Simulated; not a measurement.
# Pb2Dy4O8, a composed functional: a self-consistent calculation at fixed positions

Program: an electronic-structure code (development build), plane waves with its own PAW datasets. The cell is a known structure type with other elements put in, at an estimated volume. It was generated, and needn't be a real material.

## Input

Lengths are in Å, energies in eV and positions fractional. Keys for the starting density, mixing and convergence are left out.

```yaml
crystal:
  lattice:
    - [5.795864, 0.0, 0.0]
    - [0.0, 9.705489, 0.0]
    - [0.0, 0.0, 3.354088]
  atoms:
    - { symbol: Pb, position: [0.0, 0.0, 0.0] }
    - { symbol: Pb, position: [0.5, 0.5, 0.0] }
    - { symbol: Dy, position: [0.073, 0.3175, 0.5] }
    - { symbol: Dy, position: [0.927, 0.6825, 0.5] }
    - { symbol: Dy, position: [0.573, 0.1825, 0.5] }
    - { symbol: Dy, position: [0.427, 0.8175, 0.5] }
    - { symbol: O, position: [0.2379, 0.0492, 0.5] }
    - { symbol: O, position: [0.7621, 0.9508, 0.5] }
    - { symbol: O, position: [0.7379, 0.4508, 0.5] }
    - { symbol: O, position: [0.2621, 0.5492, 0.5] }
    - { symbol: O, position: [0.3611, 0.3009, 0.0] }
    - { symbol: O, position: [0.6389, 0.6991, 0.0] }
    - { symbol: O, position: [0.8611, 0.1991, 0.0] }
    - { symbol: O, position: [0.1389, 0.8009, 0.0] }
kpoints:
  mp_grid: { grid: [3, 2, 5], shift: [0.5, 0.5, 0.0] }
magnetization:
  spin_polarized: false
scf:
  occupations: { method: fermi_dirac, width: 0.0253 }
hamiltonian:
  pseudopotentials: { kind: paw }
  xc: { exchange: r2scan, correlation: pbe }
basis:
  ecutwfc: 500
```

## Result

- Free energy: -70847.2283 eV per cell, -5060.5163 eV per atom (its zero depends on the PAW datasets)
- Energy extrapolated to zero smearing: -70847.1523 eV per cell
- Valence electrons: 156
- k-points at the start of the run: 15 (the crystal's symmetry wasn't imposed)
- Spin: not polarised

Electrons near each atom are the smooth valence density's integral over a sphere (radii in Å: Pb 1.40, Dy 1.40, O 0.95). The spheres may overlap, only waves up to 11 Å⁻¹ are summed, and the values aren't ionic charges.

| Atom | Electrons |
|---|---|
| Pb 1 | 12.36 |
| Pb 2 | 12.35 |
| Dy 3 | 17.96 |
| Dy 4 | 17.96 |
| Dy 5 | 17.96 |
| Dy 6 | 17.96 |
| O 7 | 5.73 |
| O 8 | 5.73 |
| O 9 | 5.73 |
| O 10 | 5.73 |
| O 11 | 5.80 |
| O 12 | 5.80 |
| O 13 | 5.80 |
| O 14 | 5.80 |

Long-wave Fourier components of the smooth valence density, as its integral over the cell times exp(-iG·r), in electrons:

| h k l | d, Å | Re | Im |
|---|---|---|---|
| 1 1 0 | 4.976 | 3.34 | 0.00 |
| 1 -1 0 | 4.976 | 3.35 | 0.00 |
| 0 2 0 | 4.853 | -21.5 | 0.00 |
| 1 2 0 | 3.721 | 16.7 | 0.00 |
| 1 -2 0 | 3.721 | -16.7 | 0.00 |
| 0 0 1 | 3.354 | -37.9 | 0.00 |
| 2 0 0 | 2.898 | 23.6 | 0.00 |
| 1 3 0 | 2.825 | 47.3 | 0.00 |
| 1 -3 0 | 2.825 | 47.4 | 0.00 |
| 1 1 1 | 2.781 | 33.9 | 0.00 |
| 1 1 -1 | 2.781 | 33.9 | 0.00 |
| 1 -1 1 | 2.781 | 33.9 | 0.00 |
| 1 -1 -1 | 2.781 | 33.9 | 0.00 |
| 2 1 0 | 2.777 | -19.3 | 0.00 |

This state isn't known to be the ground state.
